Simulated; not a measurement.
# Cr6O3, r2SCAN: a self-consistent calculation at fixed positions

Program: an electronic-structure code (development build), plane waves with its own PAW datasets. The cell is a known structure type with other elements put in, then strained and with its atoms displaced. It was generated, and needn't be a real material.

## Input

Lengths are in Å, energies in eV and positions fractional. Keys for the starting density, mixing and convergence are left out.

```yaml
crystal:
  lattice:
    - [2.356639, 4.00642, -0.022254]
    - [-2.392578, 4.027175, -0.094338]
    - [0.067084, -0.062646, 4.268983]
  atoms:
    - { symbol: Cr, position: [0.333174, 0.676155, 0.239933], spin: 3.0 }
    - { symbol: Cr, position: [0.988049, 0.345374, 0.259604], spin: 3.0 }
    - { symbol: Cr, position: [0.666342, 0.993569, 0.249999], spin: 3.0 }
    - { symbol: Cr, position: [0.997128, 0.684711, 0.770187], spin: 3.0 }
    - { symbol: Cr, position: [0.681141, 0.341619, 0.77225], spin: 3.0 }
    - { symbol: Cr, position: [0.352872, 0.995508, 0.719022], spin: 3.0 }
    - { symbol: O, position: [0.335606, 0.322903, 0.505908], spin: 0.0 }
    - { symbol: O, position: [0.659856, 0.667965, 0.505054], spin: 0.0 }
    - { symbol: O, position: [0.031227, 0.974233, 0.008667], spin: 0.0 }
kpoints:
  mp_grid: { grid: [5, 5, 4], shift: [0.0, 0.5, 0.0] }
magnetization:
  spin_polarized: true
  magnetic_field: -156.06
scf:
  occupations: { method: fermi_dirac, width: 0.0152 }
hamiltonian:
  pseudopotentials: { kind: paw }
  xc: r2scan
total_charge: 1
basis:
  ecutwfc: 500
```

## Result

- Free energy: -22017.6188 eV per cell, -2446.4021 eV per atom (its zero depends on the PAW datasets)
- Energy extrapolated to zero smearing: -22017.6173 eV per cell
- Valence electrons: 101
- k-points at the start of the run: 51
- Spin: collinear
- Total spin moment of the cell: about -0.4 μB

Electrons near each atom are the smooth valence density's integral over a sphere (radii in Å: Cr 1.40, O 0.95). The spheres may overlap, only waves up to 11 Å⁻¹ are summed, and the values aren't ionic charges. The spin moments are the program's own, from other spheres that don't overlap.

| Atom | Electrons | Spin moment, μB |
|---|---|---|
| Cr 1 | 14.66 | 1.50 |
| Cr 2 | 14.53 | 1.76 |
| Cr 3 | 14.37 | -1.91 |
| Cr 4 | 14.67 | 1.66 |
| Cr 5 | 14.14 | -1.94 |
| Cr 6 | 14.95 | -1.51 |
| O 7 | 6.02 | -0.01 |
| O 8 | 6.12 | -0.01 |
| O 9 | 6.08 | 0.02 |

Long-wave Fourier components of the smooth valence density, as its integral over the cell times exp(-iG·r), in electrons:

| h k l | d, Å | Re | Im |
|---|---|---|---|
| 0 0 1 | 4.266 | -4.06 | -0.32 |
| 0 1 0 | 4.101 | 0.76 | 3.10 |
| 1 0 0 | 4.072 | -0.61 | 1.21 |
| 1 1 0 | 4.015 | -0.57 | -1.79 |
| 0 1 -1 | 3.020 | 5.04 | 1.63 |
| 1 1 -1 | 2.967 | 11.6 | 2.93 |
| 1 0 1 | 2.963 | 8.82 | 0.88 |
| 1 0 -1 | 2.929 | 9.88 | 1.86 |
| 0 1 1 | 2.897 | 5.04 | 1.97 |
| 1 1 1 | 2.882 | 10.5 | 2.82 |
| 1 -1 0 | 2.374 | -14.3 | -1.82 |
| 1 2 0 | 2.340 | -14.7 | 3.44 |
| 2 1 0 | 2.324 | -8.27 | 1.04 |
| 0 0 2 | 2.133 | -31.3 | 0.16 |

This state isn't known to be the ground state.
